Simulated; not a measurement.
# BaBi2O4Cl, PBE: a self-consistent calculation at fixed positions

Program: an electronic-structure code (development build), plane waves with its own PAW datasets. The cell is a known structure type with other elements put in, then strained and with its atoms displaced. It was generated, and needn't be a real material.

## Input

Lengths are in Å, energies in eV and positions fractional. Keys for the starting density, mixing and convergence are left out.

```yaml
crystal:
  lattice:
    - [3.942023, -0.145068, 0.025575]
    - [-0.145068, 3.910145, -0.050328]
    - [0.058821, -0.115752, 9.120866]
  atoms:
    - { symbol: Ba, position: [0.993415, 0.022174, 0.990393] }
    - { symbol: Bi, position: [0.489556, 0.485059, 0.717373] }
    - { symbol: Bi, position: [0.529517, 0.515741, 0.279914] }
    - { symbol: O, position: [0.48139, 0.069186, 0.857018] }
    - { symbol: O, position: [0.032351, 0.482733, 0.84631] }
    - { symbol: O, position: [0.483403, 0.973962, 0.173591] }
    - { symbol: O, position: [0.944524, 0.538552, 0.138788] }
    - { symbol: Cl, position: [0.994964, 0.95128, 0.526261] }
kpoints:
  mp_grid: { grid: [5, 5, 2], shift: [0.5, 0.5, 0.0] }
magnetization:
  spin_polarized: false
scf:
  occupations: { method: fermi_dirac }
  lower_state_search: "off"
hamiltonian:
  pseudopotentials: { kind: paw }
  xc: pbe
basis:
  ecutwfc: 420
```

## Result

- Free energy: -34090.6080 eV per cell, -4261.3260 eV per atom (its zero depends on the PAW datasets)
- Energy extrapolated to zero smearing: -34090.5195 eV per cell
- Valence electrons: 71
- k-points at the start of the run: 26
- Spin: not polarised

Electrons near each atom are the smooth valence density's integral over a sphere (radii in Å: Ba 1.40, Bi 1.40, O 0.95, Cl 1.28). The spheres may overlap, only waves up to 11 Å⁻¹ are summed, and the values aren't ionic charges.

| Atom | Electrons |
|---|---|
| Ba 1 | 7.77 |
| Bi 2 | 12.74 |
| Bi 3 | 12.83 |
| O 4 | 5.70 |
| O 5 | 5.67 |
| O 6 | 5.66 |
| O 7 | 5.66 |
| Cl 8 | 6.18 |

Long-wave Fourier components of the smooth valence density, as its integral over the cell times exp(-iG·r), in electrons:

| h k l | d, Å | Re | Im |
|---|---|---|---|
| 0 0 1 | 9.118 | 10.4 | 1.27 |
| 0 0 2 | 4.559 | -16.0 | -0.74 |
| 1 0 0 | 3.934 | -9.81 | 1.12 |
| 0 1 0 | 3.901 | -10.1 | 0.11 |
| 1 0 1 | 3.627 | 8.84 | 1.69 |
| 0 1 -1 | 3.619 | -1.80 | -2.23 |
| 1 0 -1 | 3.597 | 0.18 | -2.07 |
| 0 1 1 | 3.555 | 8.59 | -2.64 |
| 0 0 3 | 3.039 | -7.67 | 3.95 |
| 0 1 -2 | 3.001 | 16.0 | 0.45 |
| 1 0 2 | 2.995 | 24.3 | -1.36 |
| 1 0 -2 | 2.962 | 20.2 | 1.05 |
| 0 1 2 | 2.928 | 23.1 | 0.48 |
| 1 -1 0 | 2.878 | 5.37 | -4.33 |

This state isn't known to be the ground state.
